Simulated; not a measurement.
# S2ErRb, r2SCAN: a self-consistent calculation at fixed positions

Program: an electronic-structure code (development build), plane waves with its own PAW datasets. The cell is a known structure type with other elements put in, then strained and with its atoms displaced. It was generated, and needn't be a real material.

## Input

Lengths are in Å, energies in eV and positions fractional. Keys for the starting density, mixing and convergence are left out.

```yaml
crystal:
  lattice:
    - [4.236493, -0.002536, -0.029864]
    - [-2.120443, 3.682904, -0.025333]
    - [-0.051799, -2.537344, 7.536985]
  atoms:
    - { symbol: S, position: [0.30113, 0.481284, 0.702818] }
    - { symbol: S, position: [0.816691, 0.537536, 0.30758] }
    - { symbol: Er, position: [0.531393, 0.037682, 0.501935] }
    - { symbol: Rb, position: [0.916037, 0.906342, 0.015995] }
kpoints:
  mp_grid: { grid: [5, 5, 3], shift: [0.5, 0.0, 0.5] }
magnetization:
  spin_polarized: false
scf:
  occupations: { method: fermi_dirac }
  lower_state_search: standard
hamiltonian:
  pseudopotentials: { kind: paw }
  xc: r2scan
basis:
  ecutwfc: 500
```

## Result

- Free energy: -17193.5988 eV per cell, -4298.3997 eV per atom (its zero depends on the PAW datasets)
- Energy extrapolated to zero smearing: -17193.4091 eV per cell
- Valence electrons: 43
- k-points at the start of the run: 38
- Spin: not polarised

Electrons near each atom are the smooth valence density's integral over a sphere (radii in Å: S 1.32, Er 1.40, Rb 1.40). The spheres may overlap, only waves up to 11 Å⁻¹ are summed, and the values aren't ionic charges.

| Atom | Electrons |
|---|---|
| S 1 | 5.32 |
| S 2 | 5.34 |
| Er 3 | 19.79 |
| Rb 4 | 7.50 |

Long-wave Fourier components of the smooth valence density, as its integral over the cell times exp(-iG·r), in electrons:

| h k l | d, Å | Re | Im |
|---|---|---|---|
| 0 0 1 | 7.508 | -16.0 | -0.40 |
| 0 0 2 | 3.754 | 15.7 | -1.07 |
| 0 1 -1 | 3.646 | -10.6 | 6.84 |
| 1 -1 0 | 3.627 | -10.0 | -1.25 |
| 1 0 0 | 3.608 | -10.9 | 5.59 |
| 1 0 -1 | 3.513 | 13.4 | 2.22 |
| 1 -1 1 | 3.491 | 14.4 | 1.90 |
| 0 1 0 | 3.476 | 12.8 | -0.57 |
| 0 1 -2 | 3.113 | 22.6 | 0.02 |
| 1 -1 -1 | 3.079 | 23.8 | -0.48 |
| 1 0 1 | 3.042 | 22.9 | -3.29 |
| 1 0 -2 | 2.878 | -8.23 | 4.19 |
| 1 -1 2 | 2.845 | -7.97 | -2.15 |
| 0 1 1 | 2.820 | -7.77 | 5.04 |

This state isn't known to be the ground state.
